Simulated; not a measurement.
# La3Mg3Tl3, r2SCAN: a self-consistent calculation at fixed positions

Program: an electronic-structure code (development build), plane waves with its own PAW datasets. The cell is a slab in vacuum. It was generated, and needn't be a real material.

## Input

Lengths are in Å, energies in eV and positions fractional. Keys for the starting density, mixing and convergence are left out.

```yaml
crystal:
  lattice:
    - [7.793788, 0.0, 0.0]
    - [9.4e-05, -4.766615, 0.0]
    - [0.0, 0.0, 15.992973]
  atoms:
    - { symbol: La, position: [0.949301, 0.001307, 0.034831] }
    - { symbol: La, position: [0.32921, 0.986112, 0.205543] }
    - { symbol: La, position: [0.966922, 0.952802, 0.390944] }
    - { symbol: Mg, position: [0.663868, 0.519414, 0.316069] }
    - { symbol: Mg, position: [0.001952, 0.504097, 0.230307] }
    - { symbol: Mg, position: [0.620695, 0.471253, 0.107748] }
    - { symbol: Tl, position: [0.773316, 0.006055, 0.199779] }
    - { symbol: Tl, position: [0.217117, 0.461, 0.064795] }
    - { symbol: Tl, position: [0.278374, 0.538286, 0.343574] }
kpoints:
  mp_grid: { grid: [3, 4, 1], shift: [0.5, 0.0, 0.0] }
magnetization:
  spin_polarized: false
scf:
  occupations: { method: fermi_dirac, width: 0.0618 }
  lower_state_search: "off"
hamiltonian:
  pseudopotentials: { kind: paw }
  xc: r2scan
basis:
  ecutwfc: 500
```

## Result

- Free energy: -58947.7199 eV per cell, -6549.7467 eV per atom (its zero depends on the PAW datasets)
- Energy extrapolated to zero smearing: -58947.6589 eV per cell
- Valence electrons: 102
- k-points at the start of the run: 7
- Spin: not polarised

Electrons near each atom are the smooth valence density's integral over a sphere (radii in Å: La 1.40, Mg 1.40, Tl 1.40). The spheres may overlap, only waves up to 11 Å⁻¹ are summed, and the values aren't ionic charges.

| Atom | Electrons |
|---|---|
| La 1 | 8.19 |
| La 2 | 8.15 |
| La 3 | 8.14 |
| Mg 4 | 8.81 |
| Mg 5 | 8.93 |
| Mg 6 | 8.77 |
| Tl 7 | 11.50 |
| Tl 8 | 11.40 |
| Tl 9 | 11.41 |

Long-wave Fourier components of the smooth valence density, as the integral over the cell of the density times exp(-iG·r), in electrons:

| h k l | d, Å | Re | Im |
|---|---|---|---|
| 0 0 1 | 15.993 | 18.5 | -71.7 |
| 0 0 2 | 7.997 | -17.1 | -8.92 |
| 1 0 0 | 7.794 | 12.8 | -0.76 |
| 1 0 1 | 7.006 | 4.43 | -4.53 |
| 1 0 -1 | 7.006 | -0.24 | 5.11 |
| 1 0 2 | 5.581 | 9.85 | -4.56 |
| 1 0 -2 | 5.581 | 0.68 | -9.90 |
| 0 0 3 | 5.331 | 10.8 | -9.13 |
| 0 1 0 | 4.767 | -14.2 | 1.87 |
| 0 1 1 | 4.568 | 1.71 | 4.73 |
| 0 1 -1 | 4.568 | -3.63 | -17.7 |
| 1 0 3 | 4.400 | -2.95 | -10.1 |
| 1 0 -3 | 4.400 | 10.8 | -8.66 |
| 0 1 2 | 4.094 | -4.71 | -7.07 |

This state isn't known to be the ground state.
